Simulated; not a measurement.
# RbHgN3O6, BLYP: a self-consistent calculation at fixed positions

Program: an electronic-structure code (development build), plane waves with its own PAW datasets. The cell is strained, with displaced atoms. It was generated, and needn't be a real material.

## Input

Lengths are in Å, energies in eV and positions fractional. Keys for the starting density, mixing and convergence are left out.

```yaml
crystal:
  lattice:
    - [5.312589, -0.004908, -0.022028]
    - [-0.004908, 5.305388, 0.006694]
    - [-0.022028, 0.006694, 5.31093]
  atoms:
    - { symbol: Rb, position: [0.008183, 0.995381, 0.994304] }
    - { symbol: Hg, position: [0.495287, 0.504251, 0.494935] }
    - { symbol: "N", position: [0.001686, 0.502351, 0.500111] }
    - { symbol: "N", position: [0.497299, 0.999511, 0.492909] }
    - { symbol: "N", position: [0.500579, 0.497369, 0.002747] }
    - { symbol: O, position: [0.995157, 0.245809, 0.494493] }
    - { symbol: O, position: [0.999339, 0.75813, 0.498907] }
    - { symbol: O, position: [0.50379, 0.994157, 0.240884] }
    - { symbol: O, position: [0.509907, 0.999145, 0.765798] }
    - { symbol: O, position: [0.237301, 0.504504, 0.993831] }
    - { symbol: O, position: [0.759236, 0.50477, 0.000907] }
kpoints:
  mp_grid: { grid: [4, 4, 4], shift: [0.0, 0.0, 0.0] }
magnetization:
  spin_polarized: false
scf:
  occupations: { method: fermi_dirac }
  lower_state_search: "off"
hamiltonian:
  pseudopotentials: { kind: paw }
  xc: blyp
basis:
  ecutwfc: 420
```

## Result

- Free energy: -21669.9108 eV per cell, -1969.9919 eV per atom (its zero depends on the PAW datasets)
- Energy extrapolated to zero smearing: -21669.6758 eV per cell
- Valence electrons: 80
- k-points at the start of the run: 36
- Spin: not polarised

Electrons near each atom are the smooth valence density's integral over a sphere (radii in Å: Rb 1.40, Hg 1.40, N 1.02, O 0.95). The spheres may overlap, only waves up to 11 Å⁻¹ are summed, and the values aren't ionic charges.

| Atom | Electrons |
|---|---|
| Rb 1 | 7.48 |
| Hg 2 | 18.53 |
| N 3 | 5.26 |
| N 4 | 5.13 |
| N 5 | 5.13 |
| O 6 | 5.62 |
| O 7 | 5.63 |
| O 8 | 5.66 |
| O 9 | 5.51 |
| O 10 | 5.57 |
| O 11 | 5.61 |

Long-wave Fourier components of the smooth valence density, as the integral over the cell of the density times exp(-iG·r), in electrons:

| h k l | d, Å | Re | Im |
|---|---|---|---|
| 1 0 0 | 5.312 | -13.7 | -0.32 |
| 0 0 1 | 5.311 | -13.5 | -0.58 |
| 0 1 0 | 5.305 | -14.0 | 1.17 |
| 1 0 -1 | 3.772 | 6.53 | -0.53 |
| 0 1 1 | 3.758 | 6.99 | 0.34 |
| 1 -1 0 | 3.757 | 6.18 | 0.82 |
| 1 1 0 | 3.751 | 6.43 | 0.25 |
| 0 1 -1 | 3.749 | 6.95 | -0.47 |
| 1 0 1 | 3.740 | 6.53 | 0.91 |
| 1 -1 -1 | 3.078 | -0.50 | -0.82 |
| 1 1 -1 | 3.070 | -0.21 | 0.18 |
| 1 1 1 | 3.058 | -1.45 | -0.26 |
| 1 -1 1 | 3.056 | -0.66 | -1.26 |
| 2 0 0 | 2.656 | 30.6 | -0.23 |

This state isn't known to be the ground state.
